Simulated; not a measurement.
# Ge2Pt2La, r2SCAN: a self-consistent calculation at fixed positions

Program: an electronic-structure code (development build), plane waves with its own PAW datasets. The cell is a known structure type with other elements put in, then strained and with its atoms displaced. It was generated, and needn't be a real material.

## Input

Lengths are in Å, energies in eV and positions fractional. Keys for the starting density, mixing and convergence are left out.

```yaml
crystal:
  lattice:
    - [0.004581, 4.358712, 0.003517]
    - [4.371569, 0.004581, 0.009549]
    - [2.177129, 2.177615, -5.003355]
  atoms:
    - { symbol: Ge, position: [0.326314, 0.414605, 0.229374] }
    - { symbol: Ge, position: [0.631463, 0.655679, 0.765673] }
    - { symbol: Pt, position: [0.712778, 0.191474, 0.515255] }
    - { symbol: Pt, position: [0.241854, 0.725545, 0.471551] }
    - { symbol: La, position: [0.979368, 0.980941, 0.004393] }
kpoints:
  mp_grid: { grid: [5, 5, 4], shift: [0.5, 0.5, 0.0] }
magnetization:
  spin_polarized: false
scf:
  occupations: { method: fermi_dirac }
  lower_state_search: "off"
hamiltonian:
  pseudopotentials: { kind: paw }
  xc: r2scan
basis:
  ecutwfc: 500
```

## Result

- Free energy: -39947.4568 eV per cell, -7989.4914 eV per atom (its zero depends on the PAW datasets)
- Energy extrapolated to zero smearing: -39947.4081 eV per cell
- Valence electrons: 75
- k-points at the start of the run: 51
- Spin: not polarised

Electrons near each atom are the smooth valence density's integral over a sphere (radii in Å: Ge 1.40, Pt 1.40, La 1.40). The spheres may overlap, only waves up to 11 Å⁻¹ are summed, and the values aren't ionic charges.

| Atom | Electrons |
|---|---|
| Ge 1 | 13.48 |
| Ge 2 | 13.52 |
| Pt 3 | 17.23 |
| Pt 4 | 17.20 |
| La 5 | 8.20 |

Long-wave Fourier components of the smooth valence density, as the integral over the cell of the density times exp(-iG·r), in electrons:

| h k l | d, Å | Re | Im |
|---|---|---|---|
| 0 0 1 | 5.010 | -19.4 | -1.39 |
| 0 1 0 | 4.013 | -7.08 | 5.01 |
| 0 1 1 | 4.000 | -9.96 | 4.26 |
| 1 0 0 | 3.999 | -9.25 | -1.28 |
| 1 0 1 | 3.995 | -14.7 | -2.52 |
| 1 1 1 | 3.090 | 2.81 | -10.2 |
| 1 -1 0 | 3.083 | -0.06 | 9.42 |
| 0 1 -1 | 2.660 | 8.92 | -3.07 |
| 1 0 -1 | 2.653 | 20.8 | 2.50 |
| 1 0 2 | 2.649 | 13.1 | 2.12 |
| 0 1 2 | 2.648 | 9.70 | -2.75 |
| 1 1 0 | 2.635 | 17.6 | 8.38 |
| 1 -1 1 | 2.628 | 26.9 | 0.44 |
| 1 1 2 | 2.625 | 26.2 | 9.11 |

This state isn't known to be the ground state.
